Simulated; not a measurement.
# Hg4Cu2Hf2, PBE +U: a self-consistent calculation at fixed positions

Program: an electronic-structure code (development build), plane waves with its own PAW datasets. The cell is strained, with displaced atoms. It was generated, and needn't be a real material.

## Input

Lengths are in Å, energies in eV and positions fractional. Keys for the starting density, mixing and convergence are left out.

```yaml
crystal:
  lattice:
    - [-3.41565, -0.02306, 3.411558]
    - [3.461433, 0.044578, 3.457341]
    - [0.067638, 6.935571, 0.021519]
  atoms:
    - { symbol: Hg, position: [0.954718, 0.027661, 0.97798] }
    - { symbol: Hg, position: [0.475477, 0.483349, 0.525439] }
    - { symbol: Hg, position: [0.048728, 0.577651, 0.822905] }
    - { symbol: Hg, position: [0.469501, 0.048575, 0.21229] }
    - { symbol: Cu, position: [0.995723, 0.963847, 0.528269] }
    - { symbol: Cu, position: [0.446234, 0.513004, 0.992441] }
    - { symbol: Hf, position: [0.930132, 0.456931, 0.211764] }
    - { symbol: Hf, position: [0.522918, 0.983352, 0.732687] }
kpoints:
  mp_grid: { grid: [4, 4, 3], shift: [0.0, 0.5, 0.0] }
magnetization:
  spin_polarized: true
  magnetic_field: -137.36
scf:
  occupations: { method: fermi_dirac }
hamiltonian:
  pseudopotentials: { kind: paw }
  xc: pbe
  hubbard:
    projectors: all-electron-ortho-atomic
    sites: [{ species: Cu, l: d, u_eff: 3.49 }]
basis:
  ecutwfc: 420
```

## Result

- Free energy: -99942.6105 eV per cell, -12492.8263 eV per atom (its zero depends on the PAW datasets)
- Energy extrapolated to zero smearing: -99942.5342 eV per cell
- Valence electrons: 170
- k-points at the start of the run: 24
- Spin: collinear
- Total spin moment of the cell: about -0.1 μB

Electrons near each atom are the smooth valence density's integral over a sphere (radii in Å: Hg 1.40, Cu 1.40, Hf 1.40). The spheres may overlap, only waves up to 11 Å⁻¹ are summed, and the values aren't ionic charges. The spin moments are the program's own, from other spheres that don't overlap.

| Atom | Electrons | Spin moment, μB |
|---|---|---|
| Hg 1 | 18.94 | 0.00 |
| Hg 2 | 18.66 | 0.00 |
| Hg 3 | 18.92 | 0.00 |
| Hg 4 | 18.60 | 0.00 |
| Cu 5 | 18.34 | 0.00 |
| Cu 6 | 18.77 | 0.00 |
| Hf 7 | 23.80 | -0.01 |
| Hf 8 | 23.86 | -0.01 |

Long-wave Fourier components of the smooth valence density, as its integral over the cell times exp(-iG·r), in electrons:

| h k l | d, Å | Re | Im |
|---|---|---|---|
| 0 0 1 | 6.934 | 15.6 | 8.58 |
| 0 1 0 | 4.892 | 1.31 | -0.15 |
| 1 0 0 | 4.827 | -1.88 | 1.23 |
| 0 1 1 | 4.032 | -29.8 | 11.8 |
| 1 0 -1 | 3.980 | 0.59 | 8.19 |
| 0 1 -1 | 3.963 | 6.65 | -17.3 |
| 1 0 1 | 3.945 | 13.8 | -8.73 |
| 0 0 2 | 3.467 | 0.64 | -12.7 |
| 1 -1 0 | 3.438 | -6.96 | 2.51 |
| 1 1 0 | 3.434 | 0.67 | 12.7 |
| 1 -1 -1 | 3.104 | -0.85 | 3.95 |
| 1 1 1 | 3.085 | -27.8 | 6.49 |
| 1 1 -1 | 3.070 | 12.5 | -6.85 |
| 1 -1 1 | 3.056 | -24.1 | 16.6 |

This state isn't known to be the ground state.
